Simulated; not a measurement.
# ZnOF4Pb, r2SCAN: a self-consistent calculation at fixed positions

Program: an electronic-structure code (development build), plane waves with its own PAW datasets. The cell is a crystal's, with a point defect. It was generated, and needn't be a real material.

## Input

Lengths are in Å, energies in eV and positions fractional. Keys for the starting density, mixing and convergence are left out.

```yaml
crystal:
  lattice:
    - [-0.037808, -0.014809, 3.728017]
    - [3.736385, -3.195716, 1.838026]
    - [3.821048, 3.251333, -1.915584]
  atoms:
    - { symbol: Zn, position: [0.998556, 0.010526, 0.998815] }
    - { symbol: O, position: [0.985926, 0.500868, 0.50093] }
    - { symbol: F, position: [0.999408, 0.733871, 0.738604] }
    - { symbol: F, position: [0.985869, 0.259114, 0.252031] }
    - { symbol: F, position: [0.485, 0.506387, 0.497733] }
    - { symbol: F, position: [0.715586, 0.791053, 0.213857] }
    - { symbol: Pb, position: [0.288725, 0.199851, 0.79018] }
kpoints:
  mp_grid: { grid: [6, 4, 4], shift: [0.5, 0.5, 0.5] }
magnetization:
  spin_polarized: false
scf:
  occupations: { method: fermi_dirac, width: 0.0135 }
  lower_state_search: "off"
hamiltonian:
  pseudopotentials: { kind: paw }
  xc: r2scan
total_charge: 1
basis:
  ecutwfc: 500
```

## Result

- Free energy: -19047.6297 eV per cell, -2721.0900 eV per atom (its zero depends on the PAW datasets)
- Energy extrapolated to zero smearing: -19047.6288 eV per cell
- Valence electrons: 59
- k-points at the start of the run: 48
- Spin: not polarised

Electrons near each atom are the smooth valence density's integral over a sphere (radii in Å: Zn 1.40, O 0.95, F 0.96, Pb 1.40). The spheres may overlap, only waves up to 11 Å⁻¹ are summed, and the values aren't ionic charges.

| Atom | Electrons |
|---|---|
| Zn 1 | 11.78 |
| O 2 | 5.39 |
| F 3 | 6.60 |
| F 4 | 6.63 |
| F 5 | 6.52 |
| F 6 | 6.58 |
| Pb 7 | 12.27 |

Long-wave Fourier components of the smooth valence density, as its integral over the cell times exp(-iG·r), in electrons:

| h k l | d, Å | Re | Im |
|---|---|---|---|
| 0 0 1 | 4.933 | 2.14 | 3.84 |
| 0 1 0 | 4.863 | 2.43 | -4.11 |
| 0 1 1 | 3.778 | 23.0 | -0.96 |
| 1 0 -1 | 3.370 | -4.88 | 0.04 |
| 1 1 0 | 3.316 | -4.22 | -0.95 |
| 1 1 -1 | 3.236 | 14.5 | 1.94 |
| 0 1 -1 | 3.216 | 18.2 | -2.78 |
| 1 0 0 | 3.214 | 15.3 | -1.53 |
| 1 0 -2 | 2.488 | -5.99 | 1.24 |
| 0 0 2 | 2.466 | -3.28 | 0.63 |
| 1 -1 -1 | 2.461 | -6.14 | -0.69 |
| 1 1 1 | 2.436 | -5.13 | -2.44 |
| 0 2 0 | 2.431 | -2.63 | -3.09 |
| 1 2 0 | 2.428 | -6.83 | -0.66 |

This state isn't known to be the ground state.
